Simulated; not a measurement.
# MnO6Mg, PBE +U with spin-orbit coupling: a self-consistent calculation at fixed positions

Program: an electronic-structure code (development build), plane waves with its own PAW datasets. The cell is a known structure type with other elements put in, at an estimated volume. It was generated, and needn't be a real material.

## Input

Lengths are in Å, energies in eV and positions fractional. Keys for the starting density, mixing and convergence are left out.

```yaml
crystal:
  lattice:
    - [4.755768, 0.0, 0.0]
    - [-2.377884, 4.11862, 0.0]
    - [0.0, -2.745744, 4.09252]
  atoms:
    - { symbol: Mn, position: [0.0, 0.0, 0.0], spin: 4.5, spin_axis: [0.0, -0.55714, 0.83042] }
    - { symbol: O, position: [0.245, 0.9, 0.76] }
    - { symbol: O, position: [0.86, 0.105, 0.76] }
    - { symbol: O, position: [0.655, 0.515, 0.76] }
    - { symbol: O, position: [0.755, 0.1, 0.24] }
    - { symbol: O, position: [0.14, 0.895, 0.24] }
    - { symbol: O, position: [0.345, 0.485, 0.24] }
    - { symbol: Mg, position: [0.5, 0.0, 0.5] }
kpoints:
  mp_grid: { grid: [5, 5, 5], shift: [0.0, 0.0, 0.5] }
magnetization:
  noncollinear: true
  spin_orbit: true
scf:
  occupations: { method: fermi_dirac }
hamiltonian:
  pseudopotentials: { kind: paw_fr }
  xc: pbe
  hubbard:
    projectors: all-electron-ortho-atomic
    sites: [{ species: Mn, l: d, u_eff: 4.33 }]
basis:
  ecutwfc: 420
```

## Result

- Free energy: -9211.2155 eV per cell, -1151.4019 eV per atom (its zero depends on the PAW datasets)
- Energy extrapolated to zero smearing: -9211.1361 eV per cell
- Valence electrons: 61
- k-points at the start of the run: 63
- Spin: spinor wavefunctions
- Total spin moment of the cell: about (0.0, 1.7, -2.5) μB

Electrons near each atom are the smooth valence density's integral over a sphere (radii in Å: Mn 1.40, O 0.95, Mg 1.40). The spheres may overlap, only waves up to 11 Å⁻¹ are summed, and the values aren't ionic charges. The spin moments are the program's own, under a smooth weight round each atom that overlaps its neighbours', so an atom can show some of a neighbour's spin and they needn't add up to the total.

| Atom | Electrons | Spin moment (x, y, z), μB |
|---|---|---|
| Mn 1 | 18.24 | 0.00, -0.94, 1.41 |
| O 2 | 5.56 | 0.00, 0.35, -0.52 |
| O 3 | 5.56 | 0.00, 0.35, -0.52 |
| O 4 | 5.56 | 0.00, 0.35, -0.52 |
| O 5 | 5.56 | 0.00, 0.35, -0.52 |
| O 6 | 5.56 | 0.00, 0.35, -0.52 |
| O 7 | 5.56 | 0.00, 0.35, -0.52 |
| Mg 8 | 11.83 | 0.00, 0.16, -0.24 |

Eigenvalues of the Hubbard occupation matrices (spin and orbital together):

- Mn 1 3d: 0.20 0.20 0.20 0.39 0.39 0.54 0.54 0.85 0.87 0.87

Long-wave Fourier components of the smooth valence density, as its integral over the cell times exp(-iG·r), in electrons:

| h k l | d, Å | Re | Im |
|---|---|---|---|
| 0 0 1 | 4.093 | 5.63 | 0.00 |
| 0 1 -1 | 3.905 | 4.69 | 0.00 |
| 1 0 0 | 3.905 | 4.69 | 0.00 |
| 1 -1 0 | 3.905 | 4.69 | 0.00 |
| 0 1 0 | 3.420 | 24.1 | 0.00 |
| 1 0 -1 | 3.420 | 24.1 | 0.00 |
| 1 -1 1 | 3.420 | 24.1 | 0.00 |
| 1 0 1 | 2.461 | 11.0 | 0.00 |
| 1 -1 -1 | 2.461 | 11.0 | 0.00 |
| 0 1 -2 | 2.461 | 11.0 | 0.00 |
| 1 1 -1 | 2.378 | 5.53 | 0.00 |
| 1 -2 1 | 2.378 | 5.53 | 0.00 |
| 2 -1 0 | 2.378 | 5.53 | 0.00 |
| 0 1 1 | 2.109 | 1.63 | 0.00 |

This state isn't known to be the ground state.
